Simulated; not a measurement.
# SnLiMgPd, r2SCAN: a self-consistent calculation at fixed positions

Program: an electronic-structure code (development build), plane waves with its own PAW datasets. The cell is strained, with displaced atoms. It was generated, and needn't be a real material.

## Input

Lengths are in Å, energies in eV and positions fractional. Keys for the starting density, mixing and convergence are left out.

```yaml
crystal:
  lattice:
    - [0.036118, 3.107889, 3.145534]
    - [3.186583, 0.006115, 3.175538]
    - [3.125528, 3.076837, 0.06717]
  atoms:
    - { symbol: Sn, position: [0.046349, 0.995936, 0.025145] }
    - { symbol: Li, position: [0.735874, 0.759865, 0.789654] }
    - { symbol: Mg, position: [0.438859, 0.472747, 0.505242] }
    - { symbol: Pd, position: [0.287575, 0.329153, 0.17237] }
kpoints:
  mp_grid: { grid: [5, 5, 5], shift: [0.0, 0.0, 0.0] }
magnetization:
  spin_polarized: false
scf:
  occupations: { method: fermi_dirac, width: 0.0281 }
  lower_state_search: "off"
hamiltonian:
  pseudopotentials: { kind: paw }
  xc: r2scan
basis:
  ecutwfc: 500
```

## Result

- Free energy: -15156.7269 eV per cell, -3789.1817 eV per atom (its zero depends on the PAW datasets)
- Energy extrapolated to zero smearing: -15156.7242 eV per cell
- Valence electrons: 45
- k-points at the start of the run: 63
- Spin: not polarised

Electrons near each atom are the smooth valence density's integral over a sphere (radii in Å: Sn 1.40, Li 1.40, Mg 1.40, Pd 1.40). The spheres may overlap, only waves up to 11 Å⁻¹ are summed, and the values aren't ionic charges.

| Atom | Electrons |
|---|---|
| Sn 1 | 12.61 |
| Li 2 | 3.15 |
| Mg 3 | 9.45 |
| Pd 4 | 17.68 |

Long-wave Fourier components of the smooth valence density, as the integral over the cell of the density times exp(-iG·r), in electrons:

| h k l | d, Å | Re | Im |
|---|---|---|---|
| 1 1 1 | 3.642 | 4.83 | 3.14 |
| 0 1 0 | 3.632 | -4.37 | -10.7 |
| 1 0 0 | 3.587 | -1.40 | -16.4 |
| 0 0 1 | 3.539 | 8.29 | -10.8 |
| 0 1 1 | 3.137 | 1.66 | 0.59 |
| 1 1 0 | 3.126 | 3.44 | 9.67 |
| 1 0 1 | 3.089 | 0.82 | -3.87 |
| 1 2 1 | 2.249 | 18.1 | -4.71 |
| 2 1 1 | 2.211 | 17.2 | -3.19 |
| 1 -1 0 | 2.210 | 21.3 | 1.89 |
| 1 1 2 | 2.192 | 19.7 | 0.90 |
| 0 1 -1 | 2.184 | 17.7 | -4.36 |
| 1 0 -1 | 2.180 | 18.9 | -3.30 |
| 0 2 1 | 1.907 | 2.31 | 2.39 |

This state isn't known to be the ground state.
